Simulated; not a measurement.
# Pb2Se2Te2, B3LYP: a self-consistent calculation at fixed positions

Program: an electronic-structure code (development build), plane waves with its own PAW datasets. The cell is a known structure type with other elements put in, at an estimated volume. It was generated, and needn't be a real material.

## Input

Lengths are in Å, energies in eV and positions fractional. Keys for the starting density, mixing and convergence are left out.

```yaml
crystal:
  lattice:
    - [4.803128, 0.0, 0.0]
    - [0.0, 4.803128, 0.0]
    - [0.0, 0.0, 7.796859]
  atoms:
    - { symbol: Pb, position: [0.75, 0.25, 0.5] }
    - { symbol: Pb, position: [0.25, 0.75, 0.5] }
    - { symbol: Se, position: [0.25, 0.25, 0.166] }
    - { symbol: Se, position: [0.75, 0.75, 0.834] }
    - { symbol: Te, position: [0.25, 0.25, 0.723] }
    - { symbol: Te, position: [0.75, 0.75, 0.277] }
kpoints:
  mp_grid: { grid: [2, 2, 1], shift: [0, 0, 0] }
magnetization:
  spin_polarized: false
scf:
  occupations: { method: fermi_dirac, width: 0.0199 }
hamiltonian:
  pseudopotentials: { kind: paw }
  xc: b3lyp
basis:
  ecutwfc: 420
```

## Result

The hybrid ran on the mesh above. Its free energy and density were then corrected to a 4×4×3 mesh, by adding the change that a BLYP run showed between the two meshes.

- Free energy: -48788.4579 eV per cell, -8131.4097 eV per atom (its zero depends on the PAW datasets)
- Valence electrons: 92
- k-points at the start of the run: 3
- Spin: not polarised

Electrons near each atom are the smooth valence density's integral over a sphere (radii in Å: Pb 1.40, Se 1.40, Te 1.40). The spheres may overlap, only waves up to 11 Å⁻¹ are summed, and the values aren't ionic charges.

| Atom | Electrons |
|---|---|
| Pb 1 | 12.03 |
| Pb 2 | 12.03 |
| Se 3 | 14.74 |
| Se 4 | 14.74 |
| Te 5 | 14.03 |
| Te 6 | 14.03 |

Long-wave Fourier components of the smooth valence density, as its integral over the cell times exp(-iG·r), in electrons:

| h k l | d, Å | Re | Im |
|---|---|---|---|
| 0 0 1 | 7.797 | -14.6 | 0.00 |
| 0 1 1 | 4.089 | 0.70 | 0.00 |
| 0 1 -1 | 4.089 | -0.70 | 0.00 |
| 1 0 1 | 4.089 | 0.70 | 0.00 |
| 1 0 -1 | 4.089 | -0.70 | 0.00 |
| 0 0 2 | 3.898 | -15.0 | 0.00 |
| 1 1 0 | 3.396 | -27.4 | 0.00 |
| 1 -1 0 | 3.396 | 27.4 | 0.00 |
| 1 1 1 | 3.114 | -23.3 | 0.00 |
| 1 1 -1 | 3.114 | -23.3 | 0.00 |
| 1 -1 1 | 3.114 | 23.3 | 0.00 |
| 1 -1 -1 | 3.114 | 23.3 | 0.00 |
| 0 1 2 | 3.027 | -25.4 | 0.00 |
| 0 1 -2 | 3.027 | 25.4 | 0.00 |

This state isn't known to be the ground state.
